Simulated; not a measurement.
# Ba2Ca4, a composed functional: a self-consistent calculation at fixed positions

Program: an electronic-structure code (development build), plane waves with its own PAW datasets. The cell is a known structure type with other elements put in, then strained and with its atoms displaced. It was generated, and needn't be a real material.

## Input

Lengths are in Å, energies in eV and positions fractional. Keys for the starting density, mixing and convergence are left out.

```yaml
crystal:
  lattice:
    - [-0.021762, 4.669364, 4.555314]
    - [4.527785, 0.016324, 4.517228]
    - [4.566646, 4.670139, -0.022538]
  atoms:
    - { symbol: Ba, position: [0.051636, 0.950366, 0.01797] }
    - { symbol: Ba, position: [0.213692, 0.245889, 0.278042] }
    - { symbol: Ca, position: [0.667575, 0.624728, 0.666577] }
    - { symbol: Ca, position: [0.099884, 0.672652, 0.609427] }
    - { symbol: Ca, position: [0.648052, 0.632554, 0.111676] }
    - { symbol: Ca, position: [0.6225, 0.148316, 0.637341] }
kpoints:
  mp_grid: { grid: [4, 4, 4], shift: [0.5, 0.5, 0.5] }
magnetization:
  spin_polarized: false
scf:
  occupations: { method: fermi_dirac }
  lower_state_search: "off"
hamiltonian:
  pseudopotentials: { kind: paw }
  xc: { exchange: r2scan, correlation: pbe }
basis:
  ecutwfc: 500
```

## Result

- Free energy: -19209.0862 eV per cell, -3201.5144 eV per atom (its zero depends on the PAW datasets)
- Energy extrapolated to zero smearing: -19208.9627 eV per cell
- Valence electrons: 60
- k-points at the start of the run: 32
- Spin: not polarised

Electrons near each atom are the smooth valence density's integral over a sphere (radii in Å: Ba 1.40, Ca 1.40). The spheres may overlap, only waves up to 11 Å⁻¹ are summed, and the values aren't ionic charges.

| Atom | Electrons |
|---|---|
| Ba 1 | 7.47 |
| Ba 2 | 7.45 |
| Ca 3 | 8.62 |
| Ca 4 | 8.63 |
| Ca 5 | 8.60 |
| Ca 6 | 8.57 |

Long-wave Fourier components of the smooth valence density, as its integral over the cell times exp(-iG·r), in electrons:

| h k l | d, Å | Re | Im |
|---|---|---|---|
| 0 0 1 | 5.322 | -3.64 | 5.42 |
| 1 0 0 | 5.321 | 0.04 | 5.42 |
| 1 1 1 | 5.286 | -4.79 | -6.79 |
| 0 1 0 | 5.262 | -3.31 | 7.43 |
| 1 0 1 | 4.662 | -6.24 | -2.06 |
| 0 1 1 | 4.558 | -2.06 | 2.22 |
| 1 1 0 | 4.547 | -1.16 | -1.26 |
| 1 1 2 | 3.265 | 9.20 | 1.53 |
| 2 1 1 | 3.261 | 8.81 | 0.32 |
| 1 -1 0 | 3.253 | 7.46 | -6.97 |
| 0 1 -1 | 3.249 | 6.80 | 2.70 |
| 1 0 -1 | 3.241 | 7.52 | 2.08 |
| 1 2 1 | 3.198 | 8.20 | 3.00 |
| 1 0 2 | 2.803 | 13.7 | 3.57 |

This state isn't known to be the ground state.
